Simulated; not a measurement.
# Si2Pt2Th, LDA: a self-consistent calculation at fixed positions

Program: an electronic-structure code (development build), plane waves with its own PAW datasets. The cell is strained, with displaced atoms. It was generated, and needn't be a real material.

## Input

Lengths are in Å, energies in eV and positions fractional. Keys for the starting density, mixing and convergence are left out.

```yaml
crystal:
  lattice:
    - [0.000637, 4.263381, 0.01129]
    - [4.286592, 0.000637, 0.01078]
    - [2.13122, 2.119029, -4.933223]
  atoms:
    - { symbol: Si, position: [0.373329, 0.381582, 0.258421] }
    - { symbol: Si, position: [0.618355, 0.611355, 0.766729] }
    - { symbol: Pt, position: [0.747361, 0.254255, 0.503689] }
    - { symbol: Pt, position: [0.238369, 0.736791, 0.515618] }
    - { symbol: Th, position: [0.01409, 0.000471, 0.999055] }
kpoints:
  mp_grid: { grid: [5, 5, 4], shift: [0.5, 0.5, 0.0] }
magnetization:
  spin_polarized: false
scf:
  occupations: { method: fermi_dirac }
  lower_state_search: "off"
hamiltonian:
  pseudopotentials: { kind: paw }
  xc: lda
basis:
  ecutwfc: 420
```

## Result

- Free energy: -38584.9104 eV per cell, -7716.9821 eV per atom (its zero depends on the PAW datasets)
- Energy extrapolated to zero smearing: -38584.8749 eV per cell
- Valence electrons: 56
- k-points at the start of the run: 51
- Spin: not polarised

Electrons near each atom are the smooth valence density's integral over a sphere (radii in Å: Si 1.40, Pt 1.40, Th 1.40). The spheres may overlap, only waves up to 11 Å⁻¹ are summed, and the values aren't ionic charges.

| Atom | Electrons |
|---|---|
| Si 1 | 3.78 |
| Si 2 | 3.76 |
| Pt 3 | 17.24 |
| Pt 4 | 17.24 |
| Th 5 | 8.51 |

Long-wave Fourier components of the smooth valence density, as its integral over the cell times exp(-iG·r), in electrons:

| h k l | d, Å | Re | Im |
|---|---|---|---|
| 0 0 1 | 4.944 | -21.7 | 1.83 |
| 0 1 0 | 3.940 | 1.59 | -0.12 |
| 0 1 1 | 3.926 | 3.78 | 0.15 |
| 1 0 0 | 3.922 | 3.90 | -0.57 |
| 1 0 1 | 3.908 | 3.40 | -0.36 |
| 1 1 1 | 3.023 | -15.9 | -0.68 |
| 1 -1 0 | 3.022 | -15.9 | -0.69 |
| 0 1 -1 | 2.619 | 5.29 | 0.21 |
| 1 0 -1 | 2.614 | 2.32 | -0.30 |
| 0 1 2 | 2.607 | 3.97 | -0.13 |
| 1 0 2 | 2.601 | 2.62 | -0.25 |
| 1 1 0 | 2.588 | 21.2 | 1.13 |
| 1 -1 -1 | 2.579 | 21.0 | 1.20 |
| 1 -1 1 | 2.579 | 21.1 | -1.02 |

This state isn't known to be the ground state.
